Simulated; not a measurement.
# S4Rb2Pd3, a composed functional: a self-consistent calculation at fixed positions

Program: an electronic-structure code (development build), plane waves with its own PAW datasets. The cell is a slab in vacuum. It was generated, and needn't be a real material.

## Input

Lengths are in Å, energies in eV and positions fractional. Keys for the starting density, mixing and convergence are left out.

```yaml
crystal:
  lattice:
    - [10.518288, 0.0, 0.0]
    - [-0.87815, 5.842249, 0.0]
    - [0.0, 0.0, 19.26435211]
  atoms:
    - { symbol: S, position: [0.148162, 0.626275, 0.44297989] }
    - { symbol: S, position: [0.914939, 0.544732, 0.55877052] }
    - { symbol: S, position: [0.717623, 0.515732, 0.44346195] }
    - { symbol: S, position: [0.594489, 0.983655, 0.50846011] }
    - { symbol: Rb, position: [0.421088, 0.436278, 0.52811292] }
    - { symbol: Rb, position: [0.090097, 0.091543, 0.53270723] }
    - { symbol: Pd, position: [0.753901, 0.761155, 0.5304126] }
    - { symbol: Pd, position: [0.755659, 0.267803, 0.53029769] }
    - { symbol: Pd, position: [0.933239, 0.567239, 0.44122948] }
kpoints:
  mp_grid: { grid: [2, 3, 1], shift: [0.0, 0.0, 0.0] }
magnetization:
  spin_polarized: false
scf:
  occupations: { method: fermi_dirac }
  lower_state_search: "off"
hamiltonian:
  pseudopotentials: { kind: paw }
  xc: { exchange: { slater: 0.67, rpw86: 0.33 }, correlation: pbe }
efield:
  axis: 3
  dipole_correction: true
basis:
  ecutwfc: 420
```

## Result

- Free energy: -30469.7890 eV per cell, -3385.5321 eV per atom (its zero depends on the PAW datasets)
- Energy extrapolated to zero smearing: -30469.7211 eV per cell
- Valence electrons: 96
- k-points at the start of the run: 4
- Spin: not polarised

Electrons near each atom are the smooth valence density's integral over a sphere (radii in Å: S 1.32, Rb 1.40, Pd 1.40). The spheres may overlap, only waves up to 11 Å⁻¹ are summed, and the values aren't ionic charges.

| Atom | Electrons |
|---|---|
| S 1 | 5.21 |
| S 2 | 5.50 |
| S 3 | 5.50 |
| S 4 | 5.34 |
| Rb 5 | 7.42 |
| Rb 6 | 7.43 |
| Pd 7 | 17.49 |
| Pd 8 | 17.56 |
| Pd 9 | 17.52 |

Long-wave Fourier components of the smooth valence density, as the integral over the cell of the density times exp(-iG·r), in electrons:

| h k l | d, Å | Re | Im |
|---|---|---|---|
| 0 0 1 | 19.264 | -91.1 | 1.82 |
| 1 0 0 | 10.401 | 19.0 | 40.4 |
| 0 0 2 | 9.632 | 77.7 | -4.17 |
| 1 0 1 | 9.152 | -20.7 | -43.3 |
| 1 0 -1 | 9.152 | -13.7 | -34.1 |
| 1 0 2 | 7.067 | 19.0 | 42.4 |
| 1 0 -2 | 7.067 | 5.56 | 25.7 |
| 0 0 3 | 6.421 | -58.9 | 7.35 |
| 0 1 0 | 5.842 | -23.6 | 6.05 |
| 0 1 1 | 5.591 | 25.9 | 1.13 |
| 0 1 -1 | 5.591 | 17.2 | -11.7 |
| 1 0 3 | 5.464 | -15.1 | -37.9 |
| 1 0 -3 | 5.464 | 3.95 | -16.6 |
| 1 -1 0 | 5.452 | -7.35 | -15.4 |

This state isn't known to be the ground state.
